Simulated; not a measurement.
# Au2Cl6Cs2, PBE: a self-consistent calculation at fixed positions

Program: an electronic-structure code (development build), plane waves with its own PAW datasets. The cell is strained, with displaced atoms. It was generated, and needn't be a real material.

## Input

Lengths are in Å, energies in eV and positions fractional. Keys for the starting density, mixing and convergence are left out.

```yaml
crystal:
  lattice:
    - [-0.193311, 7.139302, 0.017886]
    - [7.252327, -0.193311, -0.046698]
    - [3.563465, 3.45999, -5.332531]
  atoms:
    - { symbol: Au, position: [0.494715, 0.511243, 0.990234] }
    - { symbol: Cl, position: [0.233079, 0.201378, 0.556847] }
    - { symbol: Cl, position: [0.761597, 0.774874, 0.46495] }
    - { symbol: Cs, position: [0.749338, 0.244762, 0.49132] }
    - { symbol: Cs, position: [0.248464, 0.750421, 0.521168] }
    - { symbol: Cl, position: [0.268233, 0.288738, 0.983058] }
    - { symbol: Cl, position: [0.276151, 0.730904, 0.001473] }
    - { symbol: Cl, position: [0.731395, 0.731807, 0.989158] }
    - { symbol: Cl, position: [0.744052, 0.270419, 0.972001] }
    - { symbol: Au, position: [0.019705, 0.019315, 0.987419] }
kpoints:
  mp_grid: { grid: [3, 3, 4], shift: [0.5, 0.0, 0.0] }
magnetization:
  spin_polarized: false
scf:
  occupations: { method: fermi_dirac }
  lower_state_search: "off"
hamiltonian:
  pseudopotentials: { kind: paw }
  xc: pbe
basis:
  ecutwfc: 420
```

## Result

- Free energy: -44126.8510 eV per cell, -4412.6851 eV per atom (its zero depends on the PAW datasets)
- Energy extrapolated to zero smearing: -44126.8385 eV per cell
- Valence electrons: 98
- k-points at the start of the run: 19
- Spin: not polarised

Electrons near each atom are the smooth valence density's integral over a sphere (radii in Å: Au 1.40, Cl 1.28, Cs 1.40). The spheres may overlap, only waves up to 11 Å⁻¹ are summed, and the values aren't ionic charges.

| Atom | Electrons |
|---|---|
| Au 1 | 18.02 |
| Cl 2 | 6.27 |
| Cl 3 | 6.20 |
| Cs 4 | 6.69 |
| Cs 5 | 6.69 |
| Cl 6 | 6.34 |
| Cl 7 | 6.26 |
| Cl 8 | 6.30 |
| Cl 9 | 6.17 |
| Au 10 | 17.77 |

Long-wave Fourier components of the smooth valence density, as the integral over the cell of the density times exp(-iG·r), in electrons:

| h k l | d, Å | Re | Im |
|---|---|---|---|
| 0 1 1 | 6.023 | -2.99 | -0.61 |
| 0 1 0 | 5.952 | -0.65 | -0.47 |
| 1 0 0 | 5.935 | -1.51 | -2.42 |
| 1 0 1 | 5.911 | 0.24 | -2.56 |
| 0 0 1 | 5.318 | 31.4 | 5.38 |
| 1 -1 0 | 5.224 | 31.0 | 2.44 |
| 1 1 1 | 4.951 | 30.8 | -1.84 |
| 1 -1 -1 | 3.750 | 26.9 | 0.73 |
| 1 -1 1 | 3.704 | 27.5 | 5.03 |
| 1 1 2 | 3.634 | 26.4 | -0.19 |
| 0 2 1 | 3.622 | 26.4 | -2.94 |
| 1 1 0 | 3.614 | 26.5 | -4.38 |
| 2 0 1 | 3.566 | 26.1 | -1.45 |
| 0 1 2 | 3.200 | -1.73 | -0.14 |

This state isn't known to be the ground state.
